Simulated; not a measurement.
# Ca4Na4Mg4, r2SCAN: a self-consistent calculation at fixed positions

Program: an electronic-structure code (development build), plane waves with its own PAW datasets. The cell is a known structure type with other elements put in, at an estimated volume. It was generated, and needn't be a real material.

## Input

Lengths are in Å, energies in eV and positions fractional. Keys for the starting density, mixing and convergence are left out.

```yaml
crystal:
  lattice:
    - [7.784888, 0.0, 0.0]
    - [0.0, 4.610613, 0.0]
    - [0.0, 0.0, 8.659376]
  atoms:
    - { symbol: Ca, position: [0.01945, 0.25, 0.68077] }
    - { symbol: Ca, position: [0.48055, 0.75, 0.18077] }
    - { symbol: Ca, position: [0.51945, 0.25, 0.81923] }
    - { symbol: Ca, position: [0.98055, 0.75, 0.31923] }
    - { symbol: Na, position: [0.27073, 0.25, 0.38565] }
    - { symbol: Na, position: [0.22927, 0.75, 0.88565] }
    - { symbol: Na, position: [0.77073, 0.25, 0.11435] }
    - { symbol: Na, position: [0.72927, 0.75, 0.61435] }
    - { symbol: Mg, position: [0.14423, 0.25, 0.06378] }
    - { symbol: Mg, position: [0.35577, 0.75, 0.56378] }
    - { symbol: Mg, position: [0.64423, 0.25, 0.43622] }
    - { symbol: Mg, position: [0.85577, 0.75, 0.93622] }
kpoints:
  mp_grid: { grid: [3, 4, 2], shift: [0.5, 0.5, 0.5] }
magnetization:
  spin_polarized: false
scf:
  occupations: { method: gaussian, width: 0.0296 }
  lower_state_search: "off"
hamiltonian:
  pseudopotentials: { kind: paw }
  xc: r2scan
basis:
  ecutwfc: 500
```

## Result

- Free energy: -20943.5755 eV per cell, -1745.2980 eV per atom (its zero depends on the PAW datasets)
- Energy extrapolated to zero smearing: -20943.5742 eV per cell
- Valence electrons: 116
- k-points at the start of the run: 4
- Spin: not polarised

Electrons near each atom are the smooth valence density's integral over a sphere (radii in Å: Ca 1.40, Na 1.40, Mg 1.40). The spheres may overlap, only waves up to 11 Å⁻¹ are summed, and the values aren't ionic charges.

| Atom | Electrons |
|---|---|
| Ca 1 | 8.37 |
| Ca 2 | 8.37 |
| Ca 3 | 8.37 |
| Ca 4 | 8.37 |
| Na 5 | 8.48 |
| Na 6 | 8.48 |
| Na 7 | 8.48 |
| Na 8 | 8.48 |
| Mg 9 | 8.90 |
| Mg 10 | 8.90 |
| Mg 11 | 8.90 |
| Mg 12 | 8.90 |

Long-wave Fourier components of the smooth valence density, as its integral over the cell times exp(-iG·r), in electrons:

| h k l | d, Å | Re | Im |
|---|---|---|---|
| 1 0 1 | 5.789 | 9.68 | 0.00 |
| 1 0 -1 | 5.789 | 9.68 | 0.00 |
| 0 0 2 | 4.330 | 8.35 | 0.00 |
| 0 1 1 | 4.070 | -7.10 | 0.00 |
| 0 1 -1 | 4.070 | 7.10 | 0.00 |
| 2 0 0 | 3.892 | -9.80 | 0.00 |
| 1 0 2 | 3.784 | 8.29 | 0.00 |
| 1 0 -2 | 3.784 | -8.29 | 0.00 |
| 1 1 1 | 3.607 | 0.28 | 0.00 |
| 1 1 -1 | 3.607 | 0.28 | 0.00 |
| 1 -1 1 | 3.607 | -0.28 | 0.00 |
| 1 -1 -1 | 3.607 | -0.28 | 0.00 |
| 2 0 1 | 3.550 | -1.25 | 0.00 |
| 2 0 -1 | 3.550 | 1.25 | 0.00 |

This state isn't known to be the ground state.
